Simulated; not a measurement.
# O2Ni2Si4NaF, PBE +U: a self-consistent calculation at fixed positions

Program: an electronic-structure code (development build), plane waves with its own PAW datasets. The cell is a stack of two films. It was generated, and needn't be a real material.

## Input

Lengths are in Å, energies in eV and positions fractional. Keys for the starting density, mixing and convergence are left out.

```yaml
crystal:
  lattice:
    - [4.068901, 0.019069, -0.040895]
    - [0.015936, 3.420983, 0.039534]
    - [-0.095791, 0.110811, 9.764853]
  atoms:
    - { symbol: O, position: [0.261487, 0.3632, 0.049639] }
    - { symbol: O, position: [0.745741, 0.354663, 0.342819] }
    - { symbol: Ni, position: [0.254698, 0.865076, 0.445418] }
    - { symbol: Ni, position: [0.745176, 0.35286, 0.65484] }
    - { symbol: Si, position: [0.260757, 0.822158, 0.256945] }
    - { symbol: Si, position: [0.760533, 0.84307, 0.151524] }
    - { symbol: Si, position: [0.289057, 0.340851, 0.552631] }
    - { symbol: Si, position: [0.75504, 0.829317, 0.556352] }
    - { symbol: Na, position: [0.772784, 0.695279, 0.854084] }
    - { symbol: F, position: [0.272323, 0.715544, 0.840141] }
kpoints:
  mp_grid: { grid: [5, 5, 2], shift: [0.5, 0.5, 0.0] }
magnetization:
  spin_polarized: true
scf:
  occupations: { method: fermi_dirac }
hamiltonian:
  pseudopotentials: { kind: paw }
  xc: pbe
  hubbard:
    projectors: all-electron-ortho-atomic
    sites: [{ species: Ni, l: d, u_eff: 4.79 }]
basis:
  ecutwfc: 420
```

## Result

- Free energy: -17637.1193 eV per cell, -1763.7119 eV per atom (its zero depends on the PAW datasets)
- Energy extrapolated to zero smearing: -17637.0601 eV per cell
- Valence electrons: 80
- k-points at the start of the run: 26
- Spin: collinear, with every site's spin moment under 0.01 μB

Electrons near each atom are the smooth valence density's integral over a sphere (radii in Å: O 0.95, Ni 1.38, Si 1.40, Na 1.40, F 0.96). The spheres may overlap, only waves up to 11 Å⁻¹ are summed, and the values aren't ionic charges.

| Atom | Electrons |
|---|---|
| O 1 | 5.29 |
| O 2 | 5.38 |
| Ni 3 | 18.92 |
| Ni 4 | 18.58 |
| Si 5 | 4.08 |
| Si 6 | 3.03 |
| Si 7 | 4.42 |
| Si 8 | 4.57 |
| Na 9 | 8.69 |
| F 10 | 6.65 |

Long-wave Fourier components of the smooth valence density, as its integral over the cell times exp(-iG·r), in electrons:

| h k l | d, Å | Re | Im |
|---|---|---|---|
| 0 0 1 | 9.761 | -19.7 | 10.5 |
| 0 0 2 | 4.881 | 4.68 | 5.31 |
| 1 0 0 | 4.068 | -1.72 | 0.94 |
| 1 0 -1 | 3.782 | 16.7 | 0.17 |
| 1 0 1 | 3.729 | -14.7 | 0.07 |
| 0 1 0 | 3.420 | -7.45 | 6.86 |
| 0 0 3 | 3.254 | -0.55 | -6.91 |
| 0 1 1 | 3.251 | -6.15 | -8.47 |
| 0 1 -1 | 3.205 | -7.66 | 13.4 |
| 1 0 -2 | 3.156 | -15.5 | -20.6 |
| 1 0 2 | 3.095 | 14.4 | -19.4 |
| 0 1 2 | 2.832 | -16.1 | 14.0 |
| 0 1 -2 | 2.771 | 33.6 | -3.36 |
| 1 1 0 | 2.631 | 18.2 | -15.8 |

This state isn't known to be the ground state.
